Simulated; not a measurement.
# Ru2Cl2O4H4, r2SCAN: a self-consistent calculation at fixed positions

Program: an electronic-structure code (development build), plane waves with its own PAW datasets. The cell is a slab in vacuum. It was generated, and needn't be a real material.

## Input

Lengths are in Å, energies in eV and positions fractional. Keys for the starting density, mixing and convergence are left out.

```yaml
crystal:
  lattice:
    - [6.836167, 0.0, 0.0]
    - [-0.005507, 3.532093, 0.0]
    - [0.0, 0.0, 21.36605949]
  atoms:
    - { symbol: Ru, position: [0.094623, 0.274772, 0.4029456] }
    - { symbol: Ru, position: [0.670969, 0.767491, 0.48111737] }
    - { symbol: Cl, position: [0.236559, 0.769878, 0.48804163] }
    - { symbol: Cl, position: [0.524424, 0.24532, 0.39859501] }
    - { symbol: O, position: [0.873038, 0.76584, 0.39782722] }
    - { symbol: O, position: [0.886681, 0.249365, 0.48619789] }
    - { symbol: H, position: [0.384082, 0.746829, 0.60217278] }
    - { symbol: H, position: [0.966421, 0.276436, 0.51842151] }
    - { symbol: O, position: [0.798726, 0.737957, 0.584339] }
    - { symbol: O, position: [0.550849, 0.213692, 0.53043965] }
    - { symbol: H, position: [0.929764, 0.768335, 0.58183216] }
    - { symbol: H, position: [0.41745, 0.231531, 0.5361595] }
kpoints:
  mp_grid: { grid: [3, 5, 1], shift: [0.0, 0.0, 0.0] }
magnetization:
  spin_polarized: false
scf:
  occupations: { method: methfessel_paxton, width: 0.1521 }
  lower_state_search: "off"
hamiltonian:
  pseudopotentials: { kind: paw }
  xc: r2scan
efield:
  axis: 3
  dipole_correction: true
basis:
  ecutwfc: 500
```

## Result

- Free energy: -16273.0677 eV per cell, -1356.0890 eV per atom (its zero depends on the PAW datasets)
- Energy extrapolated to zero smearing: -16273.0667 eV per cell
- Valence electrons: 74
- k-points at the start of the run: 8
- Spin: not polarised

Electrons near each atom are the smooth valence density's integral over a sphere (radii in Å: Ru 1.40, Cl 1.28, O 0.95, H 0.66). The spheres may overlap, only waves up to 11 Å⁻¹ are summed, and the values aren't ionic charges.

| Atom | Electrons |
|---|---|
| Ru 1 | 14.46 |
| Ru 2 | 14.57 |
| Cl 3 | 6.17 |
| Cl 4 | 6.12 |
| O 5 | 5.40 |
| O 6 | 5.84 |
| H 7 | 0.41 |
| H 8 | 1.29 |
| O 9 | 5.71 |
| O 10 | 5.80 |
| H 11 | 1.25 |
| H 12 | 1.18 |

Long-wave Fourier components of the smooth valence density, as its integral over the cell times exp(-iG·r), in electrons:

| h k l | d, Å | Re | Im |
|---|---|---|---|
| 0 0 1 | 21.366 | -66.4 | -14.0 |
| 0 0 2 | 10.683 | 46.7 | 22.1 |
| 0 0 3 | 7.122 | -23.0 | -21.5 |
| 1 0 0 | 6.836 | 4.21 | 14.2 |
| 1 0 1 | 6.511 | -5.51 | -19.0 |
| 1 0 -1 | 6.511 | 0.58 | -8.29 |
| 1 0 2 | 5.758 | 2.86 | 20.9 |
| 1 0 -2 | 5.758 | -6.98 | 3.41 |
| 0 0 4 | 5.341 | 3.99 | 13.7 |
| 1 0 3 | 4.932 | 2.58 | -19.2 |
| 1 0 -3 | 4.932 | 12.3 | -0.96 |
| 0 0 5 | 4.273 | 5.00 | -3.30 |
| 1 0 4 | 4.209 | -8.66 | 14.4 |
| 1 0 -4 | 4.209 | -14.3 | 1.17 |

This state isn't known to be the ground state.
